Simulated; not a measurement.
# F6TlCs3, HSE06: a self-consistent calculation at fixed positions

Program: an electronic-structure code (development build), plane waves with its own PAW datasets. The cell is strained, with displaced atoms. It was generated, and needn't be a real material.

## Input

Lengths are in Å, energies in eV and positions fractional. Keys for the starting density, mixing and convergence are left out.

```yaml
crystal:
  lattice:
    - [0.003892, 6.926863, -0.005816]
    - [6.928286, 0.003892, 0.003554]
    - [3.463566, 3.469506, -4.93428]
  atoms:
    - { symbol: F, position: [0.007735, 0.290655, 0.990908] }
    - { symbol: F, position: [0.297482, 0.002627, 0.987156] }
    - { symbol: F, position: [0.997938, 0.712216, 0.002534] }
    - { symbol: F, position: [0.705034, 0.991253, 0.00624] }
    - { symbol: Tl, position: [0.001823, 0.000629, 0.006448] }
    - { symbol: F, position: [0.204937, 0.213867, 0.584091] }
    - { symbol: F, position: [0.784227, 0.791721, 0.4213] }
    - { symbol: Cs, position: [0.495079, 0.492515, 0.000588] }
    - { symbol: Cs, position: [0.751797, 0.245942, 0.505484] }
    - { symbol: Cs, position: [0.254548, 0.741937, 0.500866] }
kpoints:
  mp_grid: { grid: [2, 2, 2], shift: [0, 0, 0] }
magnetization:
  spin_polarized: false
scf:
  occupations: { method: fermi_dirac }
hamiltonian:
  pseudopotentials: { kind: paw }
  xc: hse06
total_charge: -1
basis:
  ecutwfc: 420
```

## Result

The hybrid ran on the mesh above. Its free energy and density were then corrected to a 3×3×4 mesh, by adding the change that a PBE run showed between the two meshes.

- Free energy: -33321.1858 eV per cell, -3332.1186 eV per atom (its zero depends on the PAW datasets)
- Valence electrons: 83
- k-points at the start of the run: 8
- Spin: not polarised

Electrons near each atom are the smooth valence density's integral over a sphere (radii in Å: F 0.96, Tl 1.40, Cs 1.40). The spheres may overlap, only waves up to 11 Å⁻¹ are summed, and the values aren't ionic charges.

| Atom | Electrons |
|---|---|
| F 1 | 6.81 |
| F 2 | 6.80 |
| F 3 | 6.78 |
| F 4 | 6.77 |
| Tl 5 | 11.97 |
| F 6 | 6.76 |
| F 7 | 6.77 |
| Cs 8 | 6.71 |
| Cs 9 | 6.73 |
| Cs 10 | 6.73 |

Long-wave Fourier components of the smooth valence density, as its integral over the cell times exp(-iG·r), in electrons:

| h k l | d, Å | Re | Im |
|---|---|---|---|
| 1 0 1 | 5.674 | 17.9 | -0.64 |
| 0 1 0 | 5.673 | 17.4 | -0.10 |
| 0 1 1 | 5.667 | 18.6 | -0.33 |
| 1 0 0 | 5.665 | 16.9 | -0.40 |
| 0 0 1 | 4.933 | 18.8 | 0.54 |
| 1 1 1 | 4.901 | 10.5 | -0.17 |
| 1 -1 0 | 4.896 | 11.0 | 1.29 |
| 1 -1 1 | 3.478 | 3.70 | -1.44 |
| 1 1 2 | 3.478 | 4.24 | -0.61 |
| 1 1 0 | 3.476 | 1.82 | 0.21 |
| 1 -1 -1 | 3.472 | 3.23 | -0.56 |
| 0 2 1 | 3.464 | 32.5 | 0.46 |
| 2 0 1 | 3.463 | 32.9 | -0.36 |
| 1 0 2 | 2.973 | 5.43 | -0.51 |

This state isn't known to be the ground state.
